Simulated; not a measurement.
# Bi2CaC2O8, r2SCAN: a self-consistent calculation at fixed positions

Program: an electronic-structure code (development build), plane waves with its own PAW datasets. The cell is a slab in vacuum. It was generated, and needn't be a real material.

## Input

Lengths are in Å, energies in eV and positions fractional. Keys for the starting density, mixing and convergence are left out.

```yaml
crystal:
  lattice:
    - [3.767124, 0.0, 0.0]
    - [1.893799, -11.038473, 0.0]
    - [0.0, 0.0, 16.063319]
  atoms:
    - { symbol: Bi, position: [0.677206, 0.623825, 0.028145] }
    - { symbol: Bi, position: [0.290843, 0.427519, 0.172397] }
    - { symbol: Ca, position: [0.470128, 0.052711, 0.215779] }
    - { symbol: C, position: [0.904882, 0.196372, 0.07685] }
    - { symbol: C, position: [0.058921, 0.852721, 0.114058] }
    - { symbol: O, position: [0.739869, 0.529625, 0.158095] }
    - { symbol: O, position: [0.222938, 0.516919, 0.037045] }
    - { symbol: O, position: [0.946126, 0.129013, 0.018862] }
    - { symbol: O, position: [0.923378, 0.165229, 0.156697] }
    - { symbol: O, position: [0.021273, 0.918563, 0.17993] }
    - { symbol: O, position: [0.066745, 0.881847, 0.048153] }
    - { symbol: O, position: [0.850678, 0.32043, 0.063727] }
    - { symbol: O, position: [0.130531, 0.733529, 0.130794] }
kpoints:
  mp_grid: { grid: [5, 2, 1], shift: [0.0, 0.0, 0.0] }
magnetization:
  spin_polarized: false
scf:
  occupations: { method: fermi_dirac }
  lower_state_search: "off"
hamiltonian:
  pseudopotentials: { kind: paw }
  xc: r2scan
basis:
  ecutwfc: 500
```

## Result

- Free energy: -31689.9949 eV per cell, -2437.6919 eV per atom (its zero depends on the PAW datasets)
- Energy extrapolated to zero smearing: -31689.9784 eV per cell
- Valence electrons: 96
- k-points at the start of the run: 6
- Spin: not polarised

Electrons near each atom are the smooth valence density's integral over a sphere (radii in Å: Bi 1.40, Ca 1.40, C 1.06, O 0.95). The spheres may overlap, only waves up to 11 Å⁻¹ are summed, and the values aren't ionic charges.

| Atom | Electrons |
|---|---|
| Bi 1 | 12.54 |
| Bi 2 | 12.57 |
| Ca 3 | 8.31 |
| C 4 | 5.89 |
| C 5 | 6.64 |
| O 6 | 5.64 |
| O 7 | 5.62 |
| O 8 | 6.02 |
| O 9 | 5.93 |
| O 10 | 6.00 |
| O 11 | 6.23 |
| O 12 | 5.75 |
| O 13 | 5.85 |

Long-wave Fourier components of the smooth valence density, as its integral over the cell times exp(-iG·r), in electrons:

| h k l | d, Å | Re | Im |
|---|---|---|---|
| 0 0 1 | 16.063 | 66.0 | -55.0 |
| 0 1 0 | 11.039 | -8.51 | -0.10 |
| 0 1 1 | 9.098 | -13.6 | 4.29 |
| 0 1 -1 | 9.098 | -6.56 | 2.09 |
| 0 0 2 | 8.032 | 10.7 | -58.5 |
| 0 1 2 | 6.495 | -10.1 | 13.9 |
| 0 1 -2 | 6.495 | -9.17 | 1.08 |
| 0 2 0 | 5.519 | 12.2 | -6.21 |
| 0 0 3 | 5.354 | -13.6 | -23.0 |
| 0 2 1 | 5.220 | 5.77 | -18.5 |
| 0 2 -1 | 5.220 | 0.64 | 3.62 |
| 0 1 3 | 4.818 | 2.27 | 14.8 |
| 0 1 -3 | 4.818 | -7.69 | -3.81 |
| 0 2 2 | 4.549 | -6.74 | -15.1 |

This state isn't known to be the ground state.
